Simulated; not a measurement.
# O4Li4Mn4, PBE: a self-consistent calculation at fixed positions

Program: an electronic-structure code (development build), plane waves with its own PAW datasets. The cell is a known structure type with other elements put in, at an estimated volume. It was generated, and needn't be a real material.

## Input

Lengths are in Å, energies in eV and positions fractional. Keys for the starting density, mixing and convergence are left out.

```yaml
crystal:
  lattice:
    - [0.0, 0.0, 4.23932526]
    - [4.02536031, -4.02536031, 2.11966313]
    - [4.02536031, 4.02536031, -2.11966313]
  atoms:
    - { symbol: O, position: [0.0, 0.2917, 0.2917] }
    - { symbol: O, position: [0.2917, 0.7083, 0.2917] }
    - { symbol: O, position: [0.0, 0.7083, 0.7083] }
    - { symbol: O, position: [0.7083, 0.2917, 0.7083] }
    - { symbol: Li, position: [0.1736, 0.3264, 0.6736] }
    - { symbol: Li, position: [0.5, 0.3264, 0.3264] }
    - { symbol: Li, position: [0.8264, 0.6736, 0.3264] }
    - { symbol: Li, position: [0.5, 0.6736, 0.6736] }
    - { symbol: Mn, position: [0.1483, 0.0, 0.2966] }
    - { symbol: Mn, position: [0.1483, 0.7034, 0.0] }
    - { symbol: Mn, position: [0.8517, 0.0, 0.7034] }
    - { symbol: Mn, position: [0.8517, 0.2966, 0.0] }
kpoints:
  mp_grid: { grid: [5, 3, 3], shift: [0.5, 0.0, 0.0] }
magnetization:
  spin_polarized: true
scf:
  occupations: { method: fermi_dirac }
hamiltonian:
  pseudopotentials: { kind: paw }
  xc: pbe
basis:
  ecutwfc: 420
```

## Result

- Free energy: -18684.4316 eV per cell, -1557.0360 eV per atom (its zero depends on the PAW datasets)
- Energy extrapolated to zero smearing: -18684.3600 eV per cell
- Valence electrons: 96
- k-points at the start of the run: 23 (the crystal's symmetry wasn't imposed)
- Spin: collinear
- Total spin moment of the cell: about 0.0 μB

Electrons near each atom are the smooth valence density's integral over a sphere (radii in Å: O 0.95, Li 1.40, Mn 1.40). The spheres may overlap, only waves up to 11 Å⁻¹ are summed, and the values aren't ionic charges. The spin moments are the program's own, from other spheres that don't overlap.

| Atom | Electrons | Spin moment, μB |
|---|---|---|
| O 1 | 6.00 | 0.00 |
| O 2 | 6.00 | 0.00 |
| O 3 | 6.00 | 0.00 |
| O 4 | 6.00 | 0.00 |
| Li 5 | 3.03 | 0.00 |
| Li 6 | 3.03 | 0.00 |
| Li 7 | 3.03 | 0.00 |
| Li 8 | 3.03 | 0.00 |
| Mn 9 | 16.26 | 2.15 |
| Mn 10 | 16.26 | -2.15 |
| Mn 11 | 16.26 | 2.15 |
| Mn 12 | 16.26 | -2.15 |

Long-wave Fourier components of the smooth valence density, as its integral over the cell times exp(-iG·r), in electrons:

| h k l | d, Å | Re | Im |
|---|---|---|---|
| 0 0 1 | 5.693 | 8.72 | 0.00 |
| 0 1 0 | 5.693 | 8.72 | 0.00 |
| 0 1 1 | 4.025 | -10.6 | 0.00 |
| 0 1 -1 | 4.025 | -10.6 | 0.00 |
| 1 1 -1 | 3.751 | 32.9 | 0.00 |
| 1 0 -1 | 3.751 | 32.9 | 0.00 |
| 1 1 0 | 3.751 | 32.9 | 0.00 |
| 1 0 0 | 3.751 | 32.9 | 0.00 |
| 0 0 2 | 2.846 | -15.5 | 0.00 |
| 0 2 0 | 2.846 | -15.5 | 0.00 |
| 1 1 -2 | 2.744 | -12.4 | 0.00 |
| 1 2 -1 | 2.744 | -12.4 | 0.00 |
| 1 0 -2 | 2.744 | -12.4 | 0.00 |
| 1 2 0 | 2.744 | -12.4 | 0.00 |

This state isn't known to be the ground state.
